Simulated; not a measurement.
# B4Rh10Si2, a composed functional: a self-consistent calculation at fixed positions

Program: an electronic-structure code (development build), plane waves with its own PAW datasets. The cell is a known structure type with other elements put in, then strained and with its atoms displaced. It was generated, and needn't be a real material.

## Input

Lengths are in Å, energies in eV and positions fractional. Keys for the starting density, mixing and convergence are left out.

```yaml
crystal:
  lattice:
    - [0.031073, 5.765139, -0.013431]
    - [5.679439, 0.031073, -0.012806]
    - [2.867147, 2.910577, -5.387747]
  atoms:
    - { symbol: B, position: [0.874486, 0.361527, 0.991218] }
    - { symbol: B, position: [0.377465, 0.130741, 0.992276] }
    - { symbol: B, position: [0.133175, 0.621874, 0.988657] }
    - { symbol: B, position: [0.635132, 0.876608, 0.012284] }
    - { symbol: Rh, position: [0.995392, 0.999431, 0.005006] }
    - { symbol: Rh, position: [0.497246, 0.50195, 0.997596] }
    - { symbol: Rh, position: [0.794912, 0.304828, 0.730431] }
    - { symbol: Rh, position: [0.308205, 0.480887, 0.710037] }
    - { symbol: Rh, position: [0.495089, 0.999695, 0.706013] }
    - { symbol: Rh, position: [0.98775, 0.811762, 0.708631] }
    - { symbol: Rh, position: [0.68655, 0.528836, 0.284696] }
    - { symbol: Rh, position: [0.201579, 0.689098, 0.288024] }
    - { symbol: Rh, position: [0.029159, 0.198316, 0.289529] }
    - { symbol: Rh, position: [0.519795, 0.007305, 0.28583] }
    - { symbol: Si, position: [0.250458, 0.254945, 0.504323] }
    - { symbol: Si, position: [0.774887, 0.744404, 0.492402] }
kpoints:
  mp_grid: { grid: [4, 4, 4], shift: [0.5, 0.5, 0.0] }
magnetization:
  spin_polarized: false
scf:
  occupations: { method: methfessel_paxton, width: 0.0545 }
  lower_state_search: "off"
hamiltonian:
  pseudopotentials: { kind: paw }
  xc:
    exchange: { pbe: { weight: 1.0, kappa: 0.615, mu: 0.1664 } }
    correlation: lyp
basis:
  ecutwfc: 420
```

## Result

- Free energy: -65447.8124 eV per cell, -4090.4883 eV per atom (its zero depends on the PAW datasets)
- Energy extrapolated to zero smearing: -65447.8123 eV per cell
- Valence electrons: 190
- k-points at the start of the run: 32
- Spin: not polarised

Electrons near each atom are the smooth valence density's integral over a sphere (radii in Å: B 1.15, Rh 1.40, Si 1.40). The spheres may overlap, only waves up to 11 Å⁻¹ are summed, and the values aren't ionic charges.

| Atom | Electrons |
|---|---|
| B 1 | 3.08 |
| B 2 | 3.11 |
| B 3 | 3.02 |
| B 4 | 3.19 |
| Rh 5 | 16.96 |
| Rh 6 | 16.88 |
| Rh 7 | 16.89 |
| Rh 8 | 16.77 |
| Rh 9 | 16.64 |
| Rh 10 | 16.71 |
| Rh 11 | 16.73 |
| Rh 12 | 16.77 |
| Rh 13 | 16.68 |
| Rh 14 | 16.73 |
| Si 15 | 4.34 |
| Si 16 | 4.28 |

Long-wave Fourier components of the smooth valence density, as its integral over the cell times exp(-iG·r), in electrons:

| h k l | d, Å | Re | Im |
|---|---|---|---|
| 0 0 1 | 5.375 | 6.39 | -0.11 |
| 1 0 1 | 5.090 | -1.57 | 2.38 |
| 1 0 0 | 5.071 | -2.18 | -0.08 |
| 0 1 1 | 5.031 | 3.25 | -1.45 |
| 0 1 0 | 5.012 | 0.03 | -0.28 |
| 1 1 1 | 4.068 | -4.68 | 1.59 |
| 1 -1 0 | 4.024 | -0.27 | 1.90 |
| 1 1 2 | 3.254 | 26.1 | 1.73 |
| 1 1 0 | 3.234 | 23.0 | 2.45 |
| 1 -1 1 | 3.221 | 24.9 | -1.33 |
| 1 -1 -1 | 3.221 | 18.2 | 2.52 |
| 1 0 2 | 3.050 | 0.66 | 0.01 |
| 1 0 -1 | 3.037 | 2.11 | 1.79 |
| 0 1 2 | 3.036 | 2.24 | -1.92 |

This state isn't known to be the ground state.
